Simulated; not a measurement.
# SbBe, PBE0 with spin-orbit coupling: a self-consistent calculation at fixed positions

Program: an electronic-structure code (development build), plane waves with its own PAW datasets. The cell is a known structure type with other elements put in, then strained and with its atoms displaced. It was generated, and needn't be a real material.

## Input

Lengths are in Å, energies in eV and positions fractional. Keys for the starting density, mixing and convergence are left out.

```yaml
crystal:
  lattice:
    - [-0.056314, 2.676206, 2.70274]
    - [2.610557, 0.033233, 2.613193]
    - [2.514991, 2.491094, 0.128799]
  atoms:
    - { symbol: Sb, position: [0.974738, 0.994394, 0.999134] }
    - { symbol: Be, position: [0.487413, 0.488452, 0.50043] }
kpoints:
  mp_grid: { grid: [4, 4, 4], shift: [0, 0, 0] }
magnetization:
  noncollinear: true
  spin_orbit: true
scf:
  occupations: { method: fermi_dirac }
hamiltonian:
  pseudopotentials: { kind: paw_fr }
  xc: pbe0
basis:
  ecutwfc: 420
```

## Result

The hybrid ran on the mesh above. Its free energy and density were then corrected to a 6×6×6 mesh, by adding the change that a PBE run showed between the two meshes.

- Free energy: -6577.9341 eV per cell, -3288.9670 eV per atom (its zero depends on the PAW datasets)
- Valence electrons: 17
- k-points at the start of the run: 36
- Spin: spinor wavefunctions, with every site's spin moment under 0.01 μB

Electrons near each atom are the smooth valence density's integral over a sphere (radii in Å: Sb 1.40, Be 1.31). The spheres may overlap, only waves up to 11 Å⁻¹ are summed, and the values aren't ionic charges.

| Atom | Electrons |
|---|---|
| Sb 1 | 13.20 |
| Be 2 | 1.86 |

Long-wave Fourier components of the smooth valence density, as its integral over the cell times exp(-iG·r), in electrons:

| h k l | d, Å | Re | Im |
|---|---|---|---|
| 1 0 0 | 3.110 | 8.43 | 1.41 |
| 1 1 1 | 3.020 | 8.21 | 1.69 |
| 0 1 0 | 2.969 | 8.27 | 0.27 |
| 0 0 1 | 2.825 | 7.98 | 0.05 |
| 0 1 1 | 2.587 | 8.03 | 0.34 |
| 1 1 0 | 2.586 | 7.89 | 1.53 |
| 1 0 1 | 2.557 | 7.82 | 1.26 |
| 2 1 1 | 1.901 | 5.07 | 1.89 |
| 1 -1 0 | 1.876 | 5.30 | 0.66 |
| 1 2 1 | 1.847 | 5.10 | 1.22 |
| 1 0 -1 | 1.812 | 5.06 | 0.78 |
| 1 1 2 | 1.766 | 4.84 | 1.01 |
| 0 1 -1 | 1.745 | 4.87 | 0.14 |
| 2 0 1 | 1.607 | 4.22 | 1.40 |

This state isn't known to be the ground state.
